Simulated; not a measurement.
# Y2O2Cl2Cu2As2Mg2, r2SCAN: a self-consistent calculation at fixed positions

Program: an electronic-structure code (development build), plane waves with its own PAW datasets. The cell is a stack of two films. It was generated, and needn't be a real material.

## Input

Lengths are in Å, energies in eV and positions fractional. Keys for the starting density, mixing and convergence are left out.

```yaml
crystal:
  lattice:
    - [3.940611, -0.012863, -0.005603]
    - [-0.020994, 6.433123, 0.004932]
    - [-0.012274, 0.00662, 8.628904]
  atoms:
    - { symbol: "Y", position: [0.199306, 0.934635, 0.326839] }
    - { symbol: "Y", position: [0.673199, 0.577719, 0.119541] }
    - { symbol: O, position: [0.710932, 0.752163, 0.343135] }
    - { symbol: O, position: [0.11449, 0.753758, 0.130742] }
    - { symbol: Cl, position: [0.208554, 0.416348, 0.375254] }
    - { symbol: Cl, position: [0.666724, 0.123962, 0.12204] }
    - { symbol: Cu, position: [0.384112, 0.340308, 0.589827] }
    - { symbol: Cu, position: [0.852668, 0.351297, 0.860248] }
    - { symbol: As, position: [0.36727, 0.014936, 0.845235] }
    - { symbol: As, position: [0.857361, 0.670431, 0.579371] }
    - { symbol: Mg, position: [0.345139, 0.624347, 0.842035] }
    - { symbol: Mg, position: [0.917457, 0.074085, 0.611543] }
kpoints:
  mp_grid: { grid: [5, 3, 2], shift: [0.0, 0.5, 0.0] }
magnetization:
  spin_polarized: false
scf:
  occupations: { method: fermi_dirac }
  lower_state_search: "off"
hamiltonian:
  pseudopotentials: { kind: paw }
  xc: r2scan
basis:
  ecutwfc: 500
```

## Result

- Free energy: -37874.1532 eV per cell, -3156.1794 eV per atom (its zero depends on the PAW datasets)
- Energy extrapolated to zero smearing: -37874.0806 eV per cell
- Valence electrons: 136
- k-points at the start of the run: 16
- Spin: not polarised

Electrons near each atom are the smooth valence density's integral over a sphere (radii in Å: Y 1.40, O 0.95, Cl 1.28, Cu 1.40, As 1.40, Mg 1.40). The spheres may overlap, only waves up to 11 Å⁻¹ are summed, and the values aren't ionic charges.

| Atom | Electrons |
|---|---|
| Y 1 | 9.00 |
| Y 2 | 9.00 |
| O 3 | 5.72 |
| O 4 | 5.77 |
| Cl 5 | 6.44 |
| Cl 6 | 6.28 |
| Cu 7 | 18.72 |
| Cu 8 | 18.37 |
| As 9 | 13.90 |
| As 10 | 13.92 |
| Mg 11 | 9.07 |
| Mg 12 | 9.08 |

Long-wave Fourier components of the smooth valence density, as its integral over the cell times exp(-iG·r), in electrons:

| h k l | d, Å | Re | Im |
|---|---|---|---|
| 0 0 1 | 8.629 | -6.78 | 23.0 |
| 0 1 0 | 6.433 | -11.8 | -4.43 |
| 0 1 1 | 5.161 | 23.2 | -6.35 |
| 0 1 -1 | 5.154 | -18.5 | 6.69 |
| 0 0 2 | 4.314 | -1.80 | 0.14 |
| 1 0 0 | 3.941 | 0.01 | 0.71 |
| 1 0 -1 | 3.588 | -5.14 | 7.75 |
| 0 1 2 | 3.586 | -7.33 | 0.67 |
| 0 1 -2 | 3.581 | -11.0 | -8.82 |
| 1 0 1 | 3.581 | -2.64 | 3.78 |
| 1 -1 0 | 3.370 | 2.95 | -16.0 |
| 1 1 0 | 3.350 | -1.27 | -4.16 |
| 0 2 0 | 3.216 | -2.13 | 3.45 |
| 1 -1 -1 | 3.143 | -34.9 | 9.62 |

This state isn't known to be the ground state.
